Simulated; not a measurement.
# SLi2, BLYP: a self-consistent calculation at fixed positions

Program: an electronic-structure code (development build), plane waves with its own PAW datasets. The cell matches entry 1537944 of the Crystallography Open Database, at 0.982 times its volume per atom.

## Input

Lengths are in Å, energies in eV and positions fractional. Keys for the starting density, mixing and convergence are left out.

```yaml
crystal:
  lattice:
    - [0.0, 2.827627, 2.827627]
    - [2.827627, 0.0, 2.827627]
    - [2.827627, 2.827627, 0.0]
  atoms:
    - { symbol: S, position: [0.0, 0.0, 0.0] }
    - { symbol: Li, position: [0.25, 0.25, 0.25] }
    - { symbol: Li, position: [0.75, 0.75, 0.75] }
kpoints:
  mp_grid: { grid: [6, 6, 6], shift: [0.0, 0.0, 0.0] }
magnetization:
  spin_polarized: false
scf:
  occupations: { method: fermi_dirac }
  lower_state_search: "off"
hamiltonian:
  pseudopotentials: { kind: paw }
  xc: blyp
basis:
  ecutwfc: 420
```

## Result

- Free energy: -1320.9985 eV per cell, -440.3328 eV per atom (its zero depends on the PAW datasets)
- Energy extrapolated to zero smearing: -1320.9985 eV per cell
- Valence electrons: 12
- k-points at the start of the run: 16
- Spin: not polarised

Electrons near each atom are the smooth valence density's integral over a sphere (radii in Å: S 1.32, Li 1.40). The spheres may overlap, only waves up to 11 Å⁻¹ are summed, and the values aren't ionic charges.

| Atom | Electrons |
|---|---|
| S 1 | 5.46 |
| Li 2 | 2.93 |
| Li 3 | 2.93 |

Long-wave Fourier components of the smooth valence density, as its integral over the cell times exp(-iG·r), in electrons:

| h k l | d, Å | Re | Im |
|---|---|---|---|
| 0 0 1 | 3.265 | 3.15 | 0.00 |
| 0 1 0 | 3.265 | 3.15 | 0.00 |
| 1 0 0 | 3.265 | 3.15 | 0.00 |
| 1 1 1 | 3.265 | 3.15 | 0.00 |
| 0 1 1 | 2.828 | -1.18 | 0.00 |
| 1 0 1 | 2.828 | -1.18 | 0.00 |
| 1 1 0 | 2.828 | -1.18 | 0.00 |
| 0 1 -1 | 1.999 | 3.77 | 0.00 |
| 1 0 -1 | 1.999 | 3.77 | 0.00 |
| 1 1 2 | 1.999 | 3.77 | 0.00 |
| 1 -1 0 | 1.999 | 3.77 | 0.00 |
| 1 2 1 | 1.999 | 3.77 | 0.00 |
| 2 1 1 | 1.999 | 3.77 | 0.00 |
| 0 1 2 | 1.705 | 0.21 | 0.00 |

This state isn't known to be the ground state.
